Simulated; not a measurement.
# Sc2Si2Tb2, r2SCAN: a self-consistent calculation at fixed positions

Program: an electronic-structure code (development build), plane waves with its own PAW datasets. The cell is a known structure type with other elements put in, at an estimated volume. It was generated, and needn't be a real material.

## Input

Lengths are in Å, energies in eV and positions fractional. Keys for the starting density, mixing and convergence are left out.

```yaml
crystal:
  lattice:
    - [4.16741371, 0.0, 0.0]
    - [0.0, 4.16741371, 0.0]
    - [0.0, 0.0, 7.84351998]
  atoms:
    - { symbol: Sc, position: [0.75, 0.25, 0.0] }
    - { symbol: Sc, position: [0.25, 0.75, 0.0] }
    - { symbol: Si, position: [0.25, 0.25, 0.2324] }
    - { symbol: Si, position: [0.75, 0.75, 0.7676] }
    - { symbol: Tb, position: [0.25, 0.25, 0.6519] }
    - { symbol: Tb, position: [0.75, 0.75, 0.3481] }
kpoints:
  mp_grid: { grid: [4, 4, 3], shift: [0.5, 0.5, 0.0] }
magnetization:
  spin_polarized: false
scf:
  occupations: { method: fermi_dirac, width: 0.0826 }
  lower_state_search: standard
hamiltonian:
  pseudopotentials: { kind: paw }
  xc: r2scan
basis:
  ecutwfc: 500
```

## Result

- Free energy: -25465.6548 eV per cell, -4244.2758 eV per atom (its zero depends on the PAW datasets)
- Energy extrapolated to zero smearing: -25465.5168 eV per cell
- Valence electrons: 68
- k-points at the start of the run: 24 (the crystal's symmetry wasn't imposed)
- Spin: not polarised

Electrons near each atom are the smooth valence density's integral over a sphere (radii in Å: Sc 1.40, Si 1.40, Tb 1.40). The spheres may overlap, only waves up to 11 Å⁻¹ are summed, and the values aren't ionic charges.

| Atom | Electrons |
|---|---|
| Sc 1 | 9.67 |
| Sc 2 | 9.67 |
| Si 3 | 3.43 |
| Si 4 | 3.43 |
| Tb 5 | 16.76 |
| Tb 6 | 16.76 |

Long-wave Fourier components of the smooth valence density, as its integral over the cell times exp(-iG·r), in electrons:

| h k l | d, Å | Re | Im |
|---|---|---|---|
| 0 0 1 | 7.843 | 0.71 | 0.00 |
| 0 0 2 | 3.922 | 2.06 | 0.00 |
| 0 1 1 | 3.680 | 18.1 | 0.00 |
| 0 1 -1 | 3.680 | -18.1 | 0.00 |
| 1 0 1 | 3.680 | 18.1 | -0.01 |
| 1 0 -1 | 3.680 | -18.1 | 0.01 |
| 1 1 0 | 2.947 | -12.7 | 0.02 |
| 1 -1 0 | 2.947 | 12.7 | -0.02 |
| 0 1 2 | 2.856 | -21.3 | 0.00 |
| 0 1 -2 | 2.856 | 21.3 | 0.00 |
| 1 0 2 | 2.856 | -21.3 | 0.01 |
| 1 0 -2 | 2.856 | 21.3 | -0.01 |
| 1 1 1 | 2.759 | 24.0 | -0.01 |
| 1 1 -1 | 2.759 | 24.0 | -0.01 |

This state isn't known to be the ground state.
